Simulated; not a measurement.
# Cu2Sb2S4, PBE: a self-consistent calculation at fixed positions

Program: an electronic-structure code (development build), plane waves with its own PAW datasets. The cell is a known structure type with other elements put in, at an estimated volume. It was generated, and needn't be a real material.

## Input

Lengths are in Å, energies in eV and positions fractional. Keys for the starting density, mixing and convergence are left out.

```yaml
crystal:
  lattice:
    - [0.0, 5.744273, 0.0]
    - [5.744273, 0.0, 0.0]
    - [2.872137, 2.872137, -5.624081]
  atoms:
    - { symbol: Cu, position: [0.0, 0.0, 0.0] }
    - { symbol: Cu, position: [0.75, 0.25, 0.5] }
    - { symbol: Sb, position: [0.5, 0.5, 0.0] }
    - { symbol: Sb, position: [0.25, 0.75, 0.5] }
    - { symbol: S, position: [0.375, 0.393, 0.75] }
    - { symbol: S, position: [0.607, 0.125, 0.25] }
    - { symbol: S, position: [0.875, 0.857, 0.75] }
    - { symbol: S, position: [0.143, 0.625, 0.25] }
kpoints:
  mp_grid: { grid: [4, 4, 3], shift: [0.0, 0.0, 0.5] }
magnetization:
  spin_polarized: false
scf:
  occupations: { method: fermi_dirac, width: 0.0116 }
  lower_state_search: "off"
hamiltonian:
  pseudopotentials: { kind: paw }
  xc: pbe
basis:
  ecutwfc: 420
```

## Result

- Free energy: -29825.2569 eV per cell, -3728.1571 eV per atom (its zero depends on the PAW datasets)
- Energy extrapolated to zero smearing: -29825.2562 eV per cell
- Valence electrons: 92
- k-points at the start of the run: 17
- Spin: not polarised

Electrons near each atom are the smooth valence density's integral over a sphere (radii in Å: Cu 1.40, Sb 1.40, S 1.32). The spheres may overlap, only waves up to 11 Å⁻¹ are summed, and the values aren't ionic charges.

| Atom | Electrons |
|---|---|
| Cu 1 | 18.21 |
| Cu 2 | 18.21 |
| Sb 3 | 13.28 |
| Sb 4 | 13.28 |
| S 5 | 5.46 |
| S 6 | 5.46 |
| S 7 | 5.46 |
| S 8 | 5.46 |

Long-wave Fourier components of the smooth valence density, as the integral over the cell of the density times exp(-iG·r), in electrons:

| h k l | d, Å | Re | Im |
|---|---|---|---|
| 0 1 0 | 5.116 | 4.41 | -4.41 |
| 0 1 1 | 5.116 | 4.41 | 4.40 |
| 1 0 0 | 5.116 | 4.41 | 4.41 |
| 1 0 1 | 5.116 | 4.40 | -4.41 |
| 1 1 0 | 3.293 | 49.2 | 12.1 |
| 1 1 2 | 3.293 | 49.2 | -12.1 |
| 1 -1 1 | 3.293 | 49.2 | 12.1 |
| 1 -1 -1 | 3.293 | 49.2 | -12.1 |
| 0 1 2 | 3.140 | 6.19 | -6.19 |
| 0 1 -1 | 3.140 | 6.19 | 6.19 |
| 1 0 2 | 3.140 | 6.19 | 6.19 |
| 1 0 -1 | 3.140 | 6.19 | -6.19 |
| 0 2 1 | 2.872 | 36.1 | 0.00 |
| 2 0 1 | 2.872 | 36.1 | 0.00 |

This state isn't known to be the ground state.
